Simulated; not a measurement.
# Ca2Si4O10, r2SCAN: a self-consistent calculation at fixed positions

Program: an electronic-structure code (development build), plane waves with its own PAW datasets. The cell is strained, with displaced atoms. It was generated, and needn't be a real material.

## Input

Lengths are in Å, energies in eV and positions fractional. Keys for the starting density, mixing and convergence are left out.

```yaml
crystal:
  lattice:
    - [-6.565687, 0.199798, 0.030883]
    - [-1.137799, -4.203533, 2.911192]
    - [-1.394052, 4.468313, 3.18263]
  atoms:
    - { symbol: Ca, position: [0.752849, 0.817374, 0.657176] }
    - { symbol: Ca, position: [0.252616, 0.175247, 0.345112] }
    - { symbol: Si, position: [0.482901, 0.499033, 0.987118] }
    - { symbol: Si, position: [0.016347, 0.48955, 0.978323] }
    - { symbol: Si, position: [0.238353, 0.807761, 0.683641] }
    - { symbol: Si, position: [0.74861, 0.194776, 0.313081] }
    - { symbol: O, position: [0.24939, 0.447209, 0.061761] }
    - { symbol: O, position: [0.743009, 0.572806, 0.960824] }
    - { symbol: O, position: [0.096235, 0.1029, 0.74199] }
    - { symbol: O, position: [0.408757, 0.757234, 0.377392] }
    - { symbol: O, position: [0.920416, 0.859261, 0.226125] }
    - { symbol: O, position: [0.592901, 0.270975, 0.638603] }
    - { symbol: O, position: [0.605061, 0.222801, 0.119106] }
    - { symbol: O, position: [0.906727, 0.392702, 0.296588] }
    - { symbol: O, position: [0.390706, 0.800101, 0.899246] }
    - { symbol: O, position: [0.108563, 0.600751, 0.674605] }
kpoints:
  mp_grid: { grid: [3, 4, 4], shift: [0.0, 0.0, 0.0] }
magnetization:
  spin_polarized: false
scf:
  occupations: { method: fermi_dirac }
  lower_state_search: "off"
hamiltonian:
  pseudopotentials: { kind: paw }
  xc: r2scan
basis:
  ecutwfc: 500
```

## Result

- Free energy: -11906.0395 eV per cell, -744.1275 eV per atom (its zero depends on the PAW datasets)
- Energy extrapolated to zero smearing: -11906.0395 eV per cell
- Valence electrons: 96
- k-points at the start of the run: 26
- Spin: not polarised

Electrons near each atom are the smooth valence density's integral over a sphere (radii in Å: Ca 1.40, Si 1.40, O 0.95). The spheres may overlap, only waves up to 11 Å⁻¹ are summed, and the values aren't ionic charges.

| Atom | Electrons |
|---|---|
| Ca 1 | 8.48 |
| Ca 2 | 8.57 |
| Si 3 | 5.85 |
| Si 4 | 4.94 |
| Si 5 | 7.52 |
| Si 6 | 6.36 |
| O 7 | 6.05 |
| O 8 | 5.87 |
| O 9 | 5.96 |
| O 10 | 5.82 |
| O 11 | 5.82 |
| O 12 | 5.85 |
| O 13 | 5.89 |
| O 14 | 5.93 |
| O 15 | 5.86 |
| O 16 | 6.02 |

Long-wave Fourier components of the smooth valence density, as its integral over the cell times exp(-iG·r), in electrons:

| h k l | d, Å | Re | Im |
|---|---|---|---|
| 1 0 0 | 6.049 | 0.29 | -1.50 |
| 0 0 1 | 5.121 | 1.99 | -0.77 |
| 0 1 0 | 4.831 | -4.97 | 1.33 |
| 1 0 1 | 4.809 | -3.75 | 0.84 |
| 1 1 0 | 4.456 | -2.97 | -0.25 |
| 0 1 -1 | 4.324 | 1.43 | -0.24 |
| 1 -1 1 | 3.571 | -0.22 | 1.25 |
| 1 1 -1 | 3.466 | 2.53 | -0.75 |
| 1 0 -1 | 3.377 | -2.29 | 1.50 |
| 1 -1 0 | 3.334 | -0.12 | -1.98 |
| 1 1 1 | 3.266 | 1.86 | 1.68 |
| 2 0 1 | 3.115 | 15.5 | 0.02 |
| 0 1 1 | 3.037 | -16.8 | 1.47 |
| 2 0 0 | 3.025 | -8.36 | -0.81 |

This state isn't known to be the ground state.
